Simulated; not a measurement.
# Ni4H4Sn4Ce4, PBE: a self-consistent calculation at fixed positions

Program: an electronic-structure code (development build), plane waves with its own PAW datasets. The cell is a slab in vacuum. It was generated, and needn't be a real material.

## Input

Lengths are in Å, energies in eV and positions fractional. Keys for the starting density, mixing and convergence are left out.

```yaml
crystal:
  lattice:
    - [8.758184, 0.0, 0.0]
    - [0.001949, -4.410335, 0.0]
    - [0.0, 0.0, 15.991661]
  atoms:
    - { symbol: Ni, position: [0.893425, 0.743231, 0.113172] }
    - { symbol: Ni, position: [0.076451, 0.240797, 0.305484] }
    - { symbol: Ni, position: [0.392124, 0.278379, 0.072533] }
    - { symbol: Ni, position: [0.5732, 0.745648, 0.345893] }
    - { symbol: H, position: [0.053033, 0.206825, 0.404797] }
    - { symbol: H, position: [0.943384, 0.727459, 0.015677] }
    - { symbol: H, position: [0.576999, 0.715884, 0.239848] }
    - { symbol: H, position: [0.426152, 0.206661, 0.169426] }
    - { symbol: Sn, position: [0.570581, 0.750102, 0.058624] }
    - { symbol: Sn, position: [0.379895, 0.242407, 0.355054] }
    - { symbol: Sn, position: [0.081389, 0.222077, 0.118651] }
    - { symbol: Sn, position: [0.920762, 0.736455, 0.287298] }
    - { symbol: Ce, position: [0.287486, 0.790377, 0.224732] }
    - { symbol: Ce, position: [0.687369, 0.263603, 0.199324] }
    - { symbol: Ce, position: [0.77295, 0.275186, 0.436077] }
    - { symbol: Ce, position: [0.176858, 0.731459, 0.445255] }
kpoints:
  mp_grid: { grid: [2, 4, 1], shift: [0.0, 0.5, 0.0] }
magnetization:
  spin_polarized: false
scf:
  occupations: { method: fermi_dirac }
  lower_state_search: "off"
hamiltonian:
  pseudopotentials: { kind: paw }
  xc: pbe
basis:
  ecutwfc: 420
```

## Result

- Free energy: -73822.3781 eV per cell, -4613.8986 eV per atom (its zero depends on the PAW datasets)
- Energy extrapolated to zero smearing: -73821.7559 eV per cell
- Valence electrons: 180
- k-points at the start of the run: 4
- Spin: not polarised

Electrons near each atom are the smooth valence density's integral over a sphere (radii in Å: Ni 1.38, H 0.66, Sn 1.40, Ce 1.40). The spheres may overlap, only waves up to 11 Å⁻¹ are summed, and the values aren't ionic charges.

| Atom | Electrons |
|---|---|
| Ni 1 | 17.50 |
| Ni 2 | 17.71 |
| Ni 3 | 17.43 |
| Ni 4 | 17.44 |
| H 5 | 0.67 |
| H 6 | 0.59 |
| H 7 | 0.65 |
| H 8 | 0.67 |
| Sn 9 | 12.15 |
| Sn 10 | 12.36 |
| Sn 11 | 12.16 |
| Sn 12 | 12.36 |
| Ce 13 | 9.33 |
| Ce 14 | 9.28 |
| Ce 15 | 9.24 |
| Ce 16 | 9.30 |

Long-wave Fourier components of the smooth valence density, as the integral over the cell of the density times exp(-iG·r), in electrons:

| h k l | d, Å | Re | Im |
|---|---|---|---|
| 0 0 1 | 15.992 | 9.40 | -122 |
| 1 0 0 | 8.758 | 1.29 | -3.39 |
| 0 0 2 | 7.996 | -13.6 | -1.89 |
| 1 0 1 | 7.682 | -7.45 | -4.10 |
| 1 0 -1 | 7.682 | -2.89 | 8.88 |
| 1 0 2 | 5.905 | -11.0 | -5.99 |
| 1 0 -2 | 5.905 | -19.1 | 6.53 |
| 0 0 3 | 5.331 | 22.7 | -43.8 |
| 1 0 3 | 4.553 | -18.8 | 8.81 |
| 1 0 -3 | 4.553 | -19.0 | -20.5 |
| 0 1 0 | 4.410 | -2.10 | 0.32 |
| 2 0 0 | 4.379 | 23.3 | 2.12 |
| 0 1 1 | 4.252 | -0.35 | 0.32 |
| 0 1 -1 | 4.252 | 0.08 | 0.75 |

This state isn't known to be the ground state. Spin polarisation was switched off, and a magnetic state may lie much lower.
